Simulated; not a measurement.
# Ce2, a composed functional: a self-consistent calculation at fixed positions

Program: an electronic-structure code (development build), plane waves with its own PAW datasets. The cell is strained, with displaced atoms. It was generated, and needn't be a real material.

## Input

Lengths are in Å, energies in eV and positions fractional. Keys for the starting density, mixing and convergence are left out.

```yaml
crystal:
  lattice:
    - [1.62689823, 3.12687162, 0.02724642]
    - [1.58436135, -3.10496233, -0.0756858]
    - [0.08213089, -0.0898922, -5.39630507]
  atoms:
    - { symbol: Ce, position: [0.05569571, 0.86923984, 0.75023208] }
    - { symbol: Ce, position: [0.89692887, 0.06986511, 0.24474252] }
kpoints:
  mp_grid: { grid: [4, 4, 2], shift: [0, 0, 0] }
magnetization:
  spin_polarized: false
scf:
  occupations: { method: fermi_dirac, width: 0.0301 }
hamiltonian:
  pseudopotentials: { kind: paw }
  xc:
    exchange: pbe
    correlation: pbe
    exx: { coeff: 0.247, omega: 0.193 }
basis:
  ecutwfc: 420
```

## Result

The hybrid ran on the mesh above. Its free energy and density were then corrected to a 6×6×4 mesh, by adding the change that a PBE run showed between the two meshes.

- Free energy: -13156.3736 eV per cell, -6578.1868 eV per atom (its zero depends on the PAW datasets)
- Valence electrons: 24
- k-points at the start of the run: 20
- Spin: not polarised

Electrons near each atom are the smooth valence density's integral over a sphere (radii in Å: Ce 1.40). The spheres may overlap, only waves up to 11 Å⁻¹ are summed, and the values aren't ionic charges.

| Atom | Electrons |
|---|---|
| Ce 1 | 9.54 |
| Ce 2 | 9.54 |

Long-wave Fourier components of the smooth valence density, as its integral over the cell times exp(-iG·r), in electrons:

| h k l | d, Å | Re | Im |
|---|---|---|---|
| 0 0 1 | 5.392 | 0.30 | 0.00 |
| 1 -1 0 | 3.114 | 4.07 | -0.17 |
| 1 0 0 | 2.870 | 7.13 | 1.07 |
| 0 1 0 | 2.837 | 6.36 | 1.23 |
| 1 -1 -1 | 2.737 | -6.51 | 0.38 |
| 0 0 2 | 2.696 | -7.03 | -0.22 |
| 1 -1 1 | 2.659 | 6.18 | -0.17 |
| 0 1 1 | 2.555 | -3.51 | -0.74 |
| 1 0 1 | 2.546 | 3.02 | 0.50 |
| 1 0 -1 | 2.521 | -2.78 | -0.37 |
| 0 1 -1 | 2.468 | 3.42 | 0.61 |
| 1 -1 -2 | 2.073 | -1.44 | 0.11 |
| 1 -1 2 | 2.005 | -1.07 | 0.01 |
| 0 1 2 | 1.997 | -2.24 | -0.51 |

This state isn't known to be the ground state.
